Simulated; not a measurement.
# KSb2Y6, PBE with spin-orbit coupling: a self-consistent calculation at fixed positions

Program: an electronic-structure code (development build), plane waves with its own PAW datasets. The cell is a known structure type with other elements put in, at an estimated volume. It was generated, and needn't be a real material.

## Input

Lengths are in Å, energies in eV and positions fractional. Keys for the starting density, mixing and convergence are left out.

```yaml
crystal:
  lattice:
    - [6.901886, 0.0, 0.0]
    - [-3.450937, 5.977206, 0.0]
    - [0.0, 0.0, 6.181101]
  atoms:
    - { symbol: K, position: [0.0, 0.0, 0.0] }
    - { symbol: Sb, position: [0.33333, 0.66667, 0.5] }
    - { symbol: Sb, position: [0.66667, 0.33333, 0.5] }
    - { symbol: "Y", position: [0.3565, 0.0, 0.2677] }
    - { symbol: "Y", position: [0.0, 0.3565, 0.2677] }
    - { symbol: "Y", position: [0.6435, 0.6435, 0.2677] }
    - { symbol: "Y", position: [0.0, 0.6435, 0.7323] }
    - { symbol: "Y", position: [0.6435, 0.0, 0.7323] }
    - { symbol: "Y", position: [0.3565, 0.3565, 0.7323] }
kpoints:
  mp_grid: { grid: [3, 3, 3], shift: [0.0, 0.0, 0.0] }
magnetization:
  noncollinear: true
  spin_orbit: true
scf:
  occupations: { method: fermi_dirac }
hamiltonian:
  pseudopotentials: { kind: paw_fr }
  xc: pbe
basis:
  ecutwfc: 420
```

## Result

- Free energy: -37602.0505 eV per cell, -4178.0056 eV per atom (its zero depends on the PAW datasets)
- Energy extrapolated to zero smearing: -37601.8843 eV per cell
- Valence electrons: 105
- k-points at the start of the run: 7
- Spin: spinor wavefunctions, with every site's spin moment under 0.01 μB

Electrons near each atom are the smooth valence density's integral over a sphere (radii in Å: K 1.40, Sb 1.40, Y 1.40). The spheres may overlap, only waves up to 11 Å⁻¹ are summed, and the values aren't ionic charges.

| Atom | Electrons |
|---|---|
| K 1 | 8.12 |
| Sb 2 | 13.91 |
| Sb 3 | 13.91 |
| Y 4 | 9.07 |
| Y 5 | 9.07 |
| Y 6 | 9.07 |
| Y 7 | 9.07 |
| Y 8 | 9.07 |
| Y 9 | 9.07 |

Long-wave Fourier components of the smooth valence density, as its integral over the cell times exp(-iG·r), in electrons:

| h k l | d, Å | Re | Im |
|---|---|---|---|
| 0 0 1 | 6.181 | -24.6 | 0.00 |
| 1 0 0 | 5.977 | -9.82 | 0.00 |
| 0 1 0 | 5.977 | -9.82 | 0.00 |
| 1 -1 0 | 5.977 | -9.82 | 0.00 |
| 0 1 1 | 4.297 | 18.1 | 0.00 |
| 0 1 -1 | 4.297 | 18.1 | 0.00 |
| 1 0 1 | 4.297 | 18.1 | 0.00 |
| 1 0 -1 | 4.297 | 18.1 | 0.00 |
| 1 -1 1 | 4.297 | 18.1 | 0.00 |
| 1 -1 -1 | 4.297 | 18.1 | 0.00 |
| 1 1 0 | 3.451 | 7.64 | 0.00 |
| 2 -1 0 | 3.451 | 7.64 | 0.00 |
| 1 -2 0 | 3.451 | 7.64 | 0.00 |
| 0 0 2 | 3.091 | -8.15 | 0.00 |

This state isn't known to be the ground state.
